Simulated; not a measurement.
# CaTi4H2, a composed functional: a self-consistent calculation at fixed positions

Program: an electronic-structure code (development build), plane waves with its own PAW datasets. The system is an isolated atom, molecule or cluster in a periodic box.

## Input

Lengths are in Å, energies in eV and positions fractional. Keys for the starting density, mixing and convergence are left out.

```yaml
crystal:
  lattice:
    - [16.321409, 0.0, 0.0]
    - [0.0, 16.321409, 0.0]
    - [0.0, 0.0, 16.321409]
  atoms:
    - { symbol: Ca, position: [0.5, 0.5, 0.5] }
    - { symbol: Ti, position: [0.581437039, 0.418562961, 0.376465572] }
    - { symbol: H, position: [0.418477583, 0.356843724, 0.5] }
    - { symbol: Ti, position: [0.581437039, 0.418562961, 0.623534428] }
    - { symbol: Ti, position: [0.418477583, 0.581522417, 0.376465572] }
    - { symbol: Ti, position: [0.418477583, 0.581522417, 0.623534428] }
    - { symbol: H, position: [0.643156276, 0.581522417, 0.5] }
kpoints:
  mp_grid: { grid: [1, 1, 1], shift: [0.0, 0.0, 0.0] }
magnetization:
  spin_polarized: false
scf:
  occupations: { method: methfessel_paxton, width: 0.028 }
  lower_state_search: "off"
hamiltonian:
  pseudopotentials: { kind: paw }
  xc: { exchange: b88, correlation: pbe }
basis:
  ecutwfc: 420
```

## Result

- Free energy: -11850.5647 eV per cell, -1692.9378 eV per atom (its zero depends on the PAW datasets)
- Energy extrapolated to zero smearing: -11850.5620 eV per cell
- Valence electrons: 60
- k-points at the start of the run: 1
- Spin: not polarised

Electrons near each atom are the smooth valence density's integral over a sphere (radii in Å: Ca 1.40, Ti 1.40, H 0.66). The spheres may overlap, only waves up to 11 Å⁻¹ are summed, and the values aren't ionic charges.

| Atom | Electrons |
|---|---|
| Ca 1 | 8.73 |
| Ti 2 | 10.40 |
| H 3 | 0.51 |
| Ti 4 | 10.40 |
| Ti 5 | 10.43 |
| Ti 6 | 10.43 |
| H 7 | 0.51 |

Long-wave Fourier components of the smooth valence density, as its integral over the cell times exp(-iG·r), in electrons:

| h k l | d, Å | Re | Im |
|---|---|---|---|
| 0 0 1 | 16.321 | -45.4 | 0.00 |
| 0 1 0 | 16.321 | -52.1 | -0.30 |
| 1 0 0 | 16.321 | -52.1 | 0.30 |
| 0 1 1 | 11.541 | 39.6 | 0.31 |
| 0 1 -1 | 11.541 | 39.6 | 0.31 |
| 1 0 1 | 11.541 | 39.6 | -0.31 |
| 1 0 -1 | 11.541 | 39.6 | -0.31 |
| 1 1 0 | 11.541 | 55.3 | 0.00 |
| 1 -1 0 | 11.541 | 35.6 | -0.81 |
| 1 1 1 | 9.423 | -41.4 | 0.00 |
| 1 1 -1 | 9.423 | -41.4 | 0.00 |
| 1 -1 1 | 9.423 | -28.1 | 0.82 |
| 1 -1 -1 | 9.423 | -28.1 | 0.82 |
| 0 0 2 | 8.161 | 12.5 | 0.00 |

This state isn't known to be the ground state.
